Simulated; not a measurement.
# SrFeO2, B3LYP: a self-consistent calculation at fixed positions

Program: an electronic-structure code (development build), plane waves with its own PAW datasets. The cell is strained, with displaced atoms. It was generated, and needn't be a real material.

## Input

Lengths are in Å, energies in eV and positions fractional. Keys for the starting density, mixing and convergence are left out.

```yaml
crystal:
  lattice:
    - [3.946246, 0.009574, 0.004911]
    - [0.009574, 3.949145, 0.010347]
    - [0.004276, 0.009008, 3.425656]
  atoms:
    - { symbol: Sr, position: [0.491366, 0.505505, 0.525151] }
    - { symbol: Fe, position: [0.024133, 0.997909, 0.970219], spin: 4.0 }
    - { symbol: O, position: [0.522243, 0.919313, 0.966956] }
    - { symbol: O, position: [0.966873, 0.465583, 0.068511] }
kpoints:
  mp_grid: { grid: [5, 5, 5], shift: [0, 0, 0] }
magnetization:
  spin_polarized: true
scf:
  occupations: { method: fermi_dirac }
hamiltonian:
  pseudopotentials: { kind: paw }
  xc: b3lyp
basis:
  ecutwfc: 420
```

## Result

- Free energy: -9184.1450 eV per cell, -2296.0362 eV per atom (its zero depends on the PAW datasets)
- Energy extrapolated to zero smearing: -9184.1450 eV per cell
- Valence electrons: 38
- k-points at the start of the run: 63
- Spin: collinear
- Total spin moment of the cell: about 4.0 μB

Electrons near each atom are the smooth valence density's integral over a sphere (radii in Å: Sr 1.40, Fe 1.40, O 0.95). The spheres may overlap, only waves up to 11 Å⁻¹ are summed, and the values aren't ionic charges. The spin moments are the program's own, from other spheres that don't overlap.

| Atom | Electrons | Spin moment, μB |
|---|---|---|
| Sr 1 | 8.24 | 0.00 |
| Fe 2 | 15.77 | 3.27 |
| O 3 | 5.78 | 0.16 |
| O 4 | 5.76 | 0.18 |

Long-wave Fourier components of the smooth valence density, as its integral over the cell times exp(-iG·r), in electrons:

| h k l | d, Å | Re | Im |
|---|---|---|---|
| 0 1 0 | 3.949 | 6.10 | 1.77 |
| 1 0 0 | 3.946 | 6.44 | -0.46 |
| 0 0 1 | 3.426 | 15.8 | 2.03 |
| 1 1 0 | 2.798 | 7.04 | -4.83 |
| 1 -1 0 | 2.785 | 7.14 | 1.28 |
| 0 1 1 | 2.594 | 13.0 | 4.92 |
| 1 0 1 | 2.590 | 14.0 | -1.24 |
| 1 0 -1 | 2.584 | 12.9 | 1.23 |
| 0 1 -1 | 2.581 | 14.6 | -2.57 |
| 1 1 1 | 2.173 | 0.02 | -1.04 |
| 1 -1 -1 | 2.163 | 0.47 | -2.62 |
| 1 1 -1 | 2.161 | 0.23 | -6.50 |
| 1 -1 1 | 2.159 | 0.09 | 3.27 |
| 0 2 0 | 1.974 | 15.0 | 3.89 |

This state isn't known to be the ground state. A hybrid can settle in a wrong state on a partly filled d or f shell, so these values are doubtful.
